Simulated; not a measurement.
# O4Na10S2Ni2, a composed functional: a self-consistent calculation at fixed positions

Program: an electronic-structure code (development build), plane waves with its own PAW datasets. The cell is a slab in vacuum. It was generated, and needn't be a real material.

## Input

Lengths are in Å, energies in eV and positions fractional. Keys for the starting density, mixing and convergence are left out.

```yaml
crystal:
  lattice:
    - [4.498396, 0.0, 0.0]
    - [0.006373, 4.498752, 0.0]
    - [0.0, 0.0, 30.98937871]
  atoms:
    - { symbol: O, position: [0.023951, 0.970893, 0.4587606] }
    - { symbol: O, position: [0.041217, 0.047385, 0.71500273] }
    - { symbol: O, position: [0.002079, 0.043198, 0.34507113] }
    - { symbol: O, position: [0.022013, 0.007197, 0.60406812] }
    - { symbol: Na, position: [0.501505, 0.03296, 0.46837931] }
    - { symbol: Na, position: [0.524118, 0.994366, 0.72165716] }
    - { symbol: Na, position: [0.019757, 0.519536, 0.46807752] }
    - { symbol: Na, position: [0.033922, 0.490928, 0.72571248] }
    - { symbol: Na, position: [0.53208, 0.990575, 0.33892613] }
    - { symbol: Na, position: [0.47642, 0.992481, 0.59667107] }
    - { symbol: Na, position: [0.99973, 0.520204, 0.33752626] }
    - { symbol: Na, position: [0.998762, 0.514892, 0.58874082] }
    - { symbol: S, position: [0.515407, 0.511139, 0.2760411] }
    - { symbol: S, position: [0.501884, 0.502111, 0.53213277] }
    - { symbol: Na, position: [0.976446, 0.010185, 0.27428753] }
    - { symbol: Na, position: [0.020733, 0.002236, 0.53468439] }
    - { symbol: Ni, position: [0.027638, 0.013986, 0.40432494], spin: 2.0 }
    - { symbol: Ni, position: [0.986142, 0.024932, 0.66164842], spin: 2.0 }
kpoints:
  mp_grid: { grid: [4, 4, 1], shift: [0.5, 0.5, 0.0] }
magnetization:
  spin_polarized: true
scf:
  occupations: { method: fermi_dirac }
hamiltonian:
  pseudopotentials: { kind: paw }
  xc: { exchange: slater, correlation: pbe }
efield:
  axis: 3
  dipole_correction: true
  amplitude: -0.206
basis:
  ecutwfc: 420
```

## Result

- Free energy: -29935.1027 eV per cell, -1663.0613 eV per atom (its zero depends on the PAW datasets)
- Energy extrapolated to zero smearing: -29934.9405 eV per cell
- Valence electrons: 162
- k-points at the start of the run: 8
- Spin: collinear
- Total spin moment of the cell: about 2.3 μB

Electrons near each atom are the smooth valence density's integral over a sphere (radii in Å: O 0.95, Na 1.40, S 1.32, Ni 1.38). The spheres may overlap, only waves up to 11 Å⁻¹ are summed, and the values aren't ionic charges. The spin moments are the program's own, from other spheres that don't overlap.

| Atom | Electrons | Spin moment, μB |
|---|---|---|
| O 1 | 5.67 | 0.12 |
| O 2 | 5.67 | 0.10 |
| O 3 | 5.57 | 0.20 |
| O 4 | 5.63 | 0.09 |
| Na 5 | 8.45 | 0.00 |
| Na 6 | 8.41 | 0.00 |
| Na 7 | 8.52 | 0.00 |
| Na 8 | 8.49 | 0.00 |
| Na 9 | 8.49 | 0.00 |
| Na 10 | 8.52 | 0.00 |
| Na 11 | 8.49 | 0.00 |
| Na 12 | 8.46 | 0.00 |
| S 13 | 5.05 | 0.20 |
| S 14 | 5.17 | 0.01 |
| Na 15 | 8.30 | 0.00 |
| Na 16 | 8.46 | 0.00 |
| Ni 17 | 18.29 | 0.81 |
| Ni 18 | 18.52 | 0.67 |

Long-wave Fourier components of the smooth valence density, as its integral over the cell times exp(-iG·r), in electrons:

| h k l | d, Å | Re | Im |
|---|---|---|---|
| 0 0 1 | 30.989 | -101 | 5.25 |
| 0 0 2 | 15.495 | -4.28 | 0.06 |
| 0 0 3 | 10.330 | 38.1 | -8.22 |
| 0 0 4 | 7.747 | -2.07 | 5.98 |
| 0 0 5 | 6.198 | -18.2 | 2.52 |
| 0 0 6 | 5.165 | -4.21 | -0.28 |
| 0 1 0 | 4.499 | 58.7 | -4.69 |
| 1 0 0 | 4.498 | 58.9 | -4.61 |
| 0 1 1 | 4.452 | -35.5 | 6.92 |
| 0 1 -1 | 4.452 | -40.7 | -3.12 |
| 1 0 1 | 4.452 | -35.4 | 9.15 |
| 1 0 -1 | 4.452 | -40.9 | 0.55 |
| 0 0 7 | 4.427 | 19.1 | -15.4 |
| 0 1 2 | 4.320 | -3.58 | 2.31 |

This state isn't known to be the ground state.
